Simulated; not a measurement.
# SrF2CoO2H, r2SCAN +U: a self-consistent calculation at fixed positions

Program: an electronic-structure code (development build), plane waves with its own PAW datasets. The cell is a stack of two films. It was generated, and needn't be a real material.

## Input

Lengths are in Å, energies in eV and positions fractional. Keys for the starting density, mixing and convergence are left out.

```yaml
crystal:
  lattice:
    - [3.348332, -0.033548, -0.060507]
    - [1.635418, 3.924723, -0.033015]
    - [-0.104633, -0.004136, 5.862186]
  atoms:
    - { symbol: Sr, position: [0.64045, 0.909116, 0.279206] }
    - { symbol: F, position: [0.97831, 0.245367, 0.421295] }
    - { symbol: F, position: [0.333954, 0.56373, 0.138924] }
    - { symbol: Co, position: [0.835166, 0.69879, 0.682698] }
    - { symbol: O, position: [0.266766, 0.855497, 0.84287] }
    - { symbol: O, position: [0.010881, 0.412174, 0.907549] }
    - { symbol: H, position: [0.106249, 0.142016, 0.890602] }
kpoints:
  mp_grid: { grid: [6, 5, 3], shift: [0.0, 0.5, 0.0] }
magnetization:
  spin_polarized: false
scf:
  occupations: { method: fermi_dirac, width: 0.0101 }
  lower_state_search: "off"
hamiltonian:
  pseudopotentials: { kind: paw }
  xc: r2scan
  hubbard:
    projectors: all-electron-ortho-atomic
    sites: [{ species: Co, l: d, u_eff: 2.16 }]
basis:
  ecutwfc: 500
```

## Result

- Free energy: -11454.9875 eV per cell, -1636.4268 eV per atom (its zero depends on the PAW datasets)
- Energy extrapolated to zero smearing: -11454.9873 eV per cell
- Valence electrons: 54
- k-points at the start of the run: 46
- Spin: not polarised

Electrons near each atom are the smooth valence density's integral over a sphere (radii in Å: Sr 1.40, F 0.96, Co 1.39, O 0.95, H 0.66). The spheres may overlap, only waves up to 11 Å⁻¹ are summed, and the values aren't ionic charges.

| Atom | Electrons |
|---|---|
| Sr 1 | 8.26 |
| F 2 | 6.76 |
| F 3 | 6.76 |
| Co 4 | 16.97 |
| O 5 | 5.67 |
| O 6 | 5.76 |
| H 7 | 1.06 |

Eigenvalues of the Hubbard occupation matrices (for one spin):

- Co 4 3d: 0.39 0.49 0.96 0.98 0.98

Long-wave Fourier components of the smooth valence density, as its integral over the cell times exp(-iG·r), in electrons:

| h k l | d, Å | Re | Im |
|---|---|---|---|
| 0 0 1 | 5.859 | -0.84 | 6.44 |
| 0 1 0 | 3.941 | -5.66 | 13.6 |
| 0 1 -1 | 3.273 | 6.74 | 4.10 |
| 0 1 1 | 3.267 | -15.2 | -2.85 |
| 1 0 0 | 3.102 | 10.6 | 5.39 |
| 1 1 0 | 3.058 | -12.2 | -3.89 |
| 0 0 2 | 2.930 | -10.4 | 0.27 |
| 1 0 -1 | 2.780 | 0.65 | -21.1 |
| 1 1 -1 | 2.749 | 3.31 | 11.6 |
| 1 0 1 | 2.706 | -10.3 | -1.16 |
| 1 1 1 | 2.675 | 8.60 | -8.18 |
| 0 1 -2 | 2.353 | -13.9 | -20.8 |
| 0 1 2 | 2.349 | 10.8 | -5.93 |
| 1 0 -2 | 2.166 | -2.58 | -9.82 |

This state isn't known to be the ground state.
